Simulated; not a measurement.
# Si2Ag2GdMn2Cl4, a composed functional: a self-consistent calculation at fixed positions

Program: an electronic-structure code (development build), plane waves with its own PAW datasets. The cell is a stack of two films. It was generated, and needn't be a real material.

## Input

Lengths are in Å, energies in eV and positions fractional. Keys for the starting density, mixing and convergence are left out.

```yaml
crystal:
  lattice:
    - [3.99314, -0.042609, -0.053953]
    - [1.122448, -6.070087, -0.023584]
    - [-0.135236, 0.01529, 9.845762]
  atoms:
    - { symbol: Si, position: [0.851818, 0.369023, 0.098992] }
    - { symbol: Si, position: [0.045005, 0.947567, 0.199542] }
    - { symbol: Ag, position: [0.236393, 0.602107, 0.051359] }
    - { symbol: Ag, position: [0.658284, 0.728152, 0.24747] }
    - { symbol: Gd, position: [0.389416, 0.305849, 0.356039] }
    - { symbol: Mn, position: [0.42832, 0.89283, 0.479991] }
    - { symbol: Mn, position: [0.922695, 0.70121, 0.776745] }
    - { symbol: Cl, position: [0.427453, 0.546204, 0.625094] }
    - { symbol: Cl, position: [0.931274, 0.358184, 0.934165] }
    - { symbol: Cl, position: [0.942551, 0.037676, 0.621376] }
    - { symbol: Cl, position: [0.447415, 0.857134, 0.924375] }
  symmetry: { detect: false, time_reversal: true }
kpoints:
  mp_grid: { grid: [5, 3, 2], shift: [0.0, 0.0, 0.5] }
magnetization:
  spin_polarized: true
scf:
  occupations: { method: fermi_dirac, width: 0.0201 }
  lower_state_search: "off"
hamiltonian:
  pseudopotentials: { kind: paw }
  xc:
    exchange: { pbe: { weight: 1.0, kappa: 1.299, mu: 0.1882 } }
    correlation: { pbe: 1.0 }
basis:
  ecutwfc: 420
```

## Result

- Free energy: -37786.5823 eV per cell, -3435.1438 eV per atom (its zero depends on the PAW datasets)
- Energy extrapolated to zero smearing: -37786.5780 eV per cell
- Valence electrons: 122
- k-points at the start of the run: 15
- Spin: collinear
- Total spin moment of the cell: about 1.4 μB

Electrons near each atom are the smooth valence density's integral over a sphere (radii in Å: Si 1.40, Ag 1.40, Gd 1.40, Mn 1.40, Cl 1.28). The spheres may overlap, only waves up to 11 Å⁻¹ are summed, and the values aren't ionic charges. The spin moments are the program's own, from other spheres that don't overlap.

| Atom | Electrons | Spin moment, μB |
|---|---|---|
| Si 1 | 4.70 | 0.00 |
| Si 2 | 3.28 | 0.00 |
| Ag 3 | 18.48 | 0.01 |
| Ag 4 | 18.33 | 0.02 |
| Gd 5 | 15.66 | -6.96 |
| Mn 6 | 14.04 | 3.73 |
| Mn 7 | 13.88 | 4.03 |
| Cl 8 | 6.24 | 0.06 |
| Cl 9 | 6.77 | 0.01 |
| Cl 10 | 6.23 | 0.06 |
| Cl 11 | 6.31 | 0.05 |

Long-wave Fourier components of the smooth valence density, as its integral over the cell times exp(-iG·r), in electrons:

| h k l | d, Å | Re | Im |
|---|---|---|---|
| 0 0 1 | 9.843 | 1.70 | -15.6 |
| 0 1 0 | 6.058 | -13.7 | 33.0 |
| 0 1 -1 | 5.165 | -17.7 | 6.33 |
| 0 1 1 | 5.153 | -24.2 | 14.4 |
| 0 0 2 | 4.921 | -0.64 | 4.59 |
| 1 0 0 | 3.918 | -13.9 | -9.03 |
| 0 1 -2 | 3.825 | -6.29 | -13.9 |
| 0 1 2 | 3.815 | 14.5 | -4.75 |
| 1 0 -1 | 3.673 | 23.7 | -24.6 |
| 1 1 0 | 3.623 | -12.3 | 3.13 |
| 1 0 1 | 3.608 | 15.6 | 22.3 |
| 1 1 -1 | 3.429 | 9.15 | -0.73 |
| 1 1 1 | 3.372 | 1.26 | 13.6 |
| 0 0 3 | 3.281 | 7.58 | -3.15 |

This state isn't known to be the ground state.
